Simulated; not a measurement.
# Sb4V2O10, r2SCAN: a self-consistent calculation at fixed positions

Program: an electronic-structure code (development build), plane waves with its own PAW datasets. The cell is strained, with displaced atoms. It was generated, and needn't be a real material.

## Input

Lengths are in Å, energies in eV and positions fractional. Keys for the starting density, mixing and convergence are left out.

```yaml
crystal:
  lattice:
    - [9.05924883, 2.40991996, -0.01561106]
    - [9.06229283, -2.42134607, -0.01219455]
    - [0.50580459, 0.00359154, -5.54110601]
  atoms:
    - { symbol: Sb, position: [0.88752972, 0.43179873, 0.84848667] }
    - { symbol: Sb, position: [0.5398301, 0.13640974, 0.65673327] }
    - { symbol: Sb, position: [0.11969507, 0.55744677, 0.14547312] }
    - { symbol: Sb, position: [0.43798036, 0.87818698, 0.35376899] }
    - { symbol: V, position: [0.37921096, 0.62741612, 0.75613086] }
    - { symbol: V, position: [0.62256899, 0.38018453, 0.24608506] }
    - { symbol: O, position: [0.04806396, 0.95295298, 0.75393024] }
    - { symbol: O, position: [0.96155745, 0.04337761, 0.25713611] }
    - { symbol: O, position: [0.56476786, 0.57884034, 0.98060256] }
    - { symbol: O, position: [0.42076585, 0.43198617, 0.52698165] }
    - { symbol: O, position: [0.42146884, 0.4339319, 0.02324486] }
    - { symbol: O, position: [0.58574783, 0.55894736, 0.47981008] }
    - { symbol: O, position: [0.61880313, 0.79464569, 0.63974335] }
    - { symbol: O, position: [0.20571743, 0.38101714, 0.85897887] }
    - { symbol: O, position: [0.38473533, 0.20587983, 0.35260013] }
    - { symbol: O, position: [0.79621708, 0.62043174, 0.14538105] }
kpoints:
  mp_grid: { grid: [4, 4, 3], shift: [0.0, 0.5, 0.0] }
magnetization:
  spin_polarized: false
scf:
  occupations: { method: cold, width: 0.0412 }
  lower_state_search: "off"
hamiltonian:
  pseudopotentials: { kind: paw }
  xc: r2scan
basis:
  ecutwfc: 500
```

## Result

- Free energy: -37518.9401 eV per cell, -2344.9338 eV per atom (its zero depends on the PAW datasets)
- Energy extrapolated to zero smearing: -37518.9401 eV per cell
- Valence electrons: 146
- k-points at the start of the run: 24
- Spin: not polarised

Electrons near each atom are the smooth valence density's integral over a sphere (radii in Å: Sb 1.40, V 1.40, O 0.95). The spheres may overlap, only waves up to 11 Å⁻¹ are summed, and the values aren't ionic charges.

| Atom | Electrons |
|---|---|
| Sb 1 | 13.12 |
| Sb 2 | 13.43 |
| Sb 3 | 13.36 |
| Sb 4 | 13.25 |
| V 5 | 13.74 |
| V 6 | 13.49 |
| O 7 | 5.74 |
| O 8 | 5.68 |
| O 9 | 5.81 |
| O 10 | 5.78 |
| O 11 | 5.80 |
| O 12 | 5.80 |
| O 13 | 5.74 |
| O 14 | 5.83 |
| O 15 | 5.76 |
| O 16 | 5.72 |

Long-wave Fourier components of the smooth valence density, as its integral over the cell times exp(-iG·r), in electrons:

| h k l | d, Å | Re | Im |
|---|---|---|---|
| 1 1 0 | 9.022 | 6.59 | -0.97 |
| 0 0 1 | 5.540 | 0.97 | 0.54 |
| 1 1 1 | 4.929 | 0.18 | 0.82 |
| 0 1 0 | 4.668 | -34.0 | -0.79 |
| 1 0 0 | 4.665 | -32.9 | -2.23 |
| 1 1 -1 | 4.538 | 0.42 | 1.29 |
| 2 2 0 | 4.511 | 6.98 | -2.88 |
| 1 2 0 | 3.769 | 12.5 | 0.30 |
| 2 1 0 | 3.764 | 12.7 | -0.24 |
| 2 2 1 | 3.668 | 0.85 | -0.91 |
| 1 0 1 | 3.614 | 27.2 | -1.03 |
| 0 1 1 | 3.610 | -25.3 | 0.33 |
| 0 1 -1 | 3.531 | -24.9 | 0.33 |
| 1 0 -1 | 3.525 | 22.7 | 0.02 |

This state isn't known to be the ground state.
